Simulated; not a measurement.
# Dy2Ni2Sb2, r2SCAN +U: a self-consistent calculation at fixed positions

Program: an electronic-structure code (development build), plane waves with its own PAW datasets. The cell is a crystal's, with a point defect. It was generated, and needn't be a real material.

## Input

Lengths are in Å, energies in eV and positions fractional. Keys for the starting density, mixing and convergence are left out.

```yaml
crystal:
  lattice:
    - [-3.19544, -0.021311, 3.046613]
    - [3.133371, -0.009318, 2.984544]
    - [0.011993, 6.25684, -0.030629]
  atoms:
    - { symbol: Dy, position: [0.992524, 0.998457, 0.52115] }
    - { symbol: Dy, position: [0.452581, 0.504131, 0.029283] }
    - { symbol: Ni, position: [0.979753, 0.477979, 0.280698] }
    - { symbol: Sb, position: [0.479421, 0.056999, 0.725124] }
    - { symbol: Sb, position: [0.00658, 0.992461, 0.977044] }
    - { symbol: Ni, position: [0.513323, 0.474799, 0.480884] }
kpoints:
  mp_grid: { grid: [4, 4, 3], shift: [0.0, 0.0, 0.0] }
magnetization:
  spin_polarized: false
scf:
  occupations: { method: fermi_dirac }
hamiltonian:
  pseudopotentials: { kind: paw }
  xc: r2scan
  hubbard:
    projectors: atomic
    sites:
      - { species: Dy, l: f, u_eff: 2.84 }
      - { species: Ni, l: d, u_eff: 3.58 }
basis:
  ecutwfc: 500
```

## Result

- Free energy: -45909.5208 eV per cell, -7651.5868 eV per atom (its zero depends on the PAW datasets)
- Energy extrapolated to zero smearing: -45909.4385 eV per cell
- Valence electrons: 106
- k-points at the start of the run: 26
- Spin: not polarised

Electrons near each atom are the smooth valence density's integral over a sphere (radii in Å: Dy 1.40, Ni 1.38, Sb 1.40). The spheres may overlap, only waves up to 11 Å⁻¹ are summed, and the values aren't ionic charges.

| Atom | Electrons |
|---|---|
| Dy 1 | 18.28 |
| Dy 2 | 18.11 |
| Ni 3 | 17.85 |
| Sb 4 | 13.77 |
| Sb 5 | 13.43 |
| Ni 6 | 17.78 |

Eigenvalues of the Hubbard occupation matrices (for one spin):

- Dy 1 4f: 0.01 0.01 0.75 0.99 1.00 1.00 1.00
- Dy 2 4f: 0.01 0.01 0.80 0.99 1.00 1.00 1.00
- Ni 3 3d: 0.91 0.92 0.94 0.94 0.95
- Ni 6 3d: 0.90 0.91 0.94 0.94 0.95

Long-wave Fourier components of the smooth valence density, as its integral over the cell times exp(-iG·r), in electrons:

| h k l | d, Å | Re | Im |
|---|---|---|---|
| 0 0 1 | 6.257 | -9.30 | -4.73 |
| 1 0 0 | 4.410 | 0.71 | -2.53 |
| 0 1 0 | 4.322 | -9.16 | -7.56 |
| 1 0 -1 | 3.621 | -6.46 | 10.2 |
| 1 0 1 | 3.588 | -1.37 | -23.3 |
| 0 1 -1 | 3.564 | -3.30 | -27.5 |
| 0 1 1 | 3.549 | -0.88 | 35.3 |
| 1 -1 0 | 3.164 | 26.2 | -3.80 |
| 0 0 2 | 3.128 | 25.4 | 0.31 |
| 1 1 0 | 3.015 | 25.5 | 3.64 |
| 1 -1 -1 | 2.828 | -5.87 | 1.44 |
| 1 -1 1 | 2.819 | 3.04 | 11.3 |
| 1 1 -1 | 2.727 | 2.94 | -1.74 |
| 1 1 1 | 2.706 | -6.25 | 5.56 |

This state isn't known to be the ground state.
